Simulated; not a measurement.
# Br6PtK2, r2SCAN50: a self-consistent calculation at fixed positions

Program: an electronic-structure code (development build), plane waves with its own PAW datasets. The cell is a known structure type with other elements put in, at an estimated volume. It was generated, and needn't be a real material.

## Input

Lengths are in Å, energies in eV and positions fractional. Keys for the starting density, mixing and convergence are left out.

```yaml
crystal:
  lattice:
    - [6.990642, 0.0, 0.0]
    - [-3.495321, 6.054078, 0.0]
    - [0.0, 0.0, 5.63135]
  atoms:
    - { symbol: Br, position: [0.15, 0.85, 0.25] }
    - { symbol: Br, position: [0.15, 0.3, 0.25] }
    - { symbol: Br, position: [0.7, 0.85, 0.25] }
    - { symbol: Br, position: [0.85, 0.15, 0.75] }
    - { symbol: Br, position: [0.3, 0.15, 0.75] }
    - { symbol: Br, position: [0.85, 0.7, 0.75] }
    - { symbol: Pt, position: [0.0, 0.0, 0.0] }
    - { symbol: K, position: [0.3333, 0.6667, 0.74] }
    - { symbol: K, position: [0.6667, 0.3333, 0.26] }
kpoints:
  mp_grid: { grid: [2, 2, 2], shift: [0, 0, 0] }
magnetization:
  spin_polarized: false
scf:
  occupations: { method: fermi_dirac }
hamiltonian:
  pseudopotentials: { kind: paw }
  xc: r2scan50
basis:
  ecutwfc: 500
```

## Result

The hybrid ran on the mesh above. Its free energy and density were then corrected to a 3×3×3 mesh, by adding the change that an r2SCAN run showed between the two meshes.

- Free energy: -32373.4551 eV per cell, -3597.0506 eV per atom (its zero depends on the PAW datasets)
- Valence electrons: 78
- k-points at the start of the run: 6
- Spin: not polarised

Electrons near each atom are the smooth valence density's integral over a sphere (radii in Å: Br 1.40, Pt 1.40, K 1.40). The spheres may overlap, only waves up to 11 Å⁻¹ are summed, and the values aren't ionic charges.

| Atom | Electrons |
|---|---|
| Br 1 | 6.33 |
| Br 2 | 6.33 |
| Br 3 | 6.33 |
| Br 4 | 6.33 |
| Br 5 | 6.33 |
| Br 6 | 6.33 |
| Pt 7 | 17.78 |
| K 8 | 7.79 |
| K 9 | 7.79 |

Long-wave Fourier components of the smooth valence density, as the integral over the cell of the density times exp(-iG·r), in electrons:

| h k l | d, Å | Re | Im |
|---|---|---|---|
| 1 0 0 | 6.054 | 18.0 | 0.00 |
| 0 1 0 | 6.054 | 18.0 | 0.00 |
| 1 -1 0 | 6.054 | 18.0 | 0.00 |
| 0 0 1 | 5.631 | 14.5 | 0.00 |
| 1 0 1 | 4.123 | 18.6 | 0.00 |
| 1 0 -1 | 4.123 | 8.61 | 0.00 |
| 0 1 1 | 4.123 | 8.61 | 0.00 |
| 0 1 -1 | 4.123 | 18.6 | 0.00 |
| 1 -1 1 | 4.123 | 8.62 | 0.00 |
| 1 -1 -1 | 4.123 | 18.6 | 0.00 |
| 1 1 0 | 3.495 | 16.6 | 0.00 |
| 2 -1 0 | 3.495 | 16.6 | 0.00 |
| 1 -2 0 | 3.495 | 16.6 | 0.00 |
| 2 0 0 | 3.027 | -2.57 | 0.00 |

This state isn't known to be the ground state.
